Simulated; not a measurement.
# K16F15N, PBE: a self-consistent calculation at fixed positions

Program: an electronic-structure code (development build), plane waves with its own PAW datasets. The cell is a crystal's, with a point defect. It was generated, and needn't be a real material.

## Input

Lengths are in Å, energies in eV and positions fractional. Keys for the starting density, mixing and convergence are left out.

```yaml
crystal:
  lattice:
    - [-5.35692857, 5.35692857, 5.35692857]
    - [5.35692857, -5.35692857, 5.35692857]
    - [5.35692857, 5.35692857, -5.35692857]
  atoms:
    - { symbol: K, position: [0.0, 0.0, 0.0] }
    - { symbol: K, position: [0.0, 0.25, 0.75] }
    - { symbol: K, position: [0.0, 0.5, 0.5] }
    - { symbol: K, position: [0.0, 0.75, 0.25] }
    - { symbol: K, position: [0.25, 0.0, 0.75] }
    - { symbol: K, position: [0.25, 0.25, 0.5] }
    - { symbol: K, position: [0.25, 0.5, 0.25] }
    - { symbol: K, position: [0.25, 0.75, 0.0] }
    - { symbol: K, position: [0.5, 0.0, 0.5] }
    - { symbol: K, position: [0.5, 0.25, 0.25] }
    - { symbol: K, position: [0.5, 0.5, 0.0] }
    - { symbol: K, position: [0.5, 0.75, 0.75] }
    - { symbol: K, position: [0.75, 0.0, 0.25] }
    - { symbol: K, position: [0.75, 0.25, 0.0] }
    - { symbol: K, position: [0.75, 0.5, 0.75] }
    - { symbol: K, position: [0.75, 0.75, 0.5] }
    - { symbol: F, position: [0.5, 0.5, 0.5] }
    - { symbol: F, position: [0.5, 0.75, 0.25] }
    - { symbol: F, position: [0.5, 0.0, 0.0] }
    - { symbol: F, position: [0.5, 0.25, 0.75] }
    - { symbol: F, position: [0.75, 0.5, 0.25] }
    - { symbol: F, position: [0.75, 0.75, 0.0] }
    - { symbol: F, position: [0.75, 0.0, 0.75] }
    - { symbol: F, position: [0.75, 0.25, 0.5] }
    - { symbol: F, position: [0.0, 0.5, 0.0] }
    - { symbol: F, position: [0.0, 0.75, 0.75] }
    - { symbol: F, position: [0.0, 0.0, 0.5] }
    - { symbol: F, position: [0.0, 0.25, 0.25] }
    - { symbol: F, position: [0.25, 0.5, 0.75] }
    - { symbol: F, position: [0.25, 0.75, 0.5] }
    - { symbol: F, position: [0.25, 0.0, 0.25] }
    - { symbol: "N", position: [0.25, 0.25, 0.0], spin: 2.0 }
kpoints:
  mp_grid: { grid: [3, 3, 3], shift: [0.5, 0.5, 0.5] }
magnetization:
  spin_polarized: true
scf:
  occupations: { method: fermi_dirac }
hamiltonian:
  pseudopotentials: { kind: paw }
  xc: pbe
basis:
  ecutwfc: 420
```

## Result

- Free energy: -37150.5639 eV per cell, -1160.9551 eV per atom (its zero depends on the PAW datasets)
- Energy extrapolated to zero smearing: -37150.5497 eV per cell
- Valence electrons: 254
- k-points at the start of the run: 14 (the crystal's symmetry wasn't imposed)
- Spin: collinear

Electrons near each atom are the smooth valence density's integral over a sphere (radii in Å: K 1.40, F 0.96, N 1.02). The spheres may overlap, only waves up to 11 Å⁻¹ are summed, and the values aren't ionic charges. The spin moments are the program's own, from other spheres that don't overlap.

| Atom | Electrons | Spin moment, μB |
|---|---|---|
| K 1 | 7.88 | 0.01 |
| K 2 | 7.88 | 0.01 |
| K 3 | 7.87 | 0.00 |
| K 4 | 7.87 | 0.00 |
| K 5 | 7.88 | 0.01 |
| K 6 | 7.87 | 0.00 |
| K 7 | 7.88 | 0.01 |
| K 8 | 7.87 | 0.00 |
| K 9 | 7.87 | 0.00 |
| K 10 | 7.88 | 0.01 |
| K 11 | 7.88 | 0.01 |
| K 12 | 7.87 | 0.00 |
| K 13 | 7.87 | 0.00 |
| K 14 | 7.87 | 0.00 |
| K 15 | 7.87 | 0.00 |
| K 16 | 7.87 | 0.00 |
| F 17 | 6.69 | 0.00 |
| F 18 | 6.69 | 0.00 |
| F 19 | 6.69 | 0.00 |
| F 20 | 6.69 | 0.00 |
| F 21 | 6.69 | 0.00 |
| F 22 | 6.69 | 0.00 |
| F 23 | 6.69 | 0.00 |
| F 24 | 6.69 | 0.00 |
| F 25 | 6.69 | 0.00 |
| F 26 | 6.69 | 0.00 |
| F 27 | 6.69 | 0.00 |
| F 28 | 6.69 | 0.00 |
| F 29 | 6.69 | 0.00 |
| F 30 | 6.69 | 0.00 |
| F 31 | 6.69 | 0.00 |
| N 32 | 4.39 | 1.66 |

Long-wave Fourier components of the smooth valence density, as its integral over the cell times exp(-iG·r), in electrons:

| h k l | d, Å | Re | Im |
|---|---|---|---|
| 0 0 1 | 7.576 | -2.10 | 0.00 |
| 0 1 0 | 7.576 | 0.00 | 2.06 |
| 0 1 -1 | 7.576 | 0.00 | 2.11 |
| 1 0 0 | 7.576 | 0.00 | 2.06 |
| 1 0 -1 | 7.576 | 0.00 | 2.10 |
| 1 -1 0 | 7.576 | -2.06 | 0.00 |
| 1 1 -1 | 5.357 | 2.14 | 0.00 |
| 1 -1 1 | 5.357 | -2.14 | 0.00 |
| 1 -1 -1 | 5.357 | -2.14 | 0.00 |
| 0 1 -2 | 4.374 | 0.00 | 2.30 |
| 1 0 1 | 4.374 | 0.00 | 2.16 |
| 1 1 0 | 4.374 | 2.11 | 0.00 |
| 1 1 -2 | 4.374 | 2.30 | 0.00 |
| 1 -2 1 | 4.374 | 0.00 | -2.16 |

This state isn't known to be the ground state.
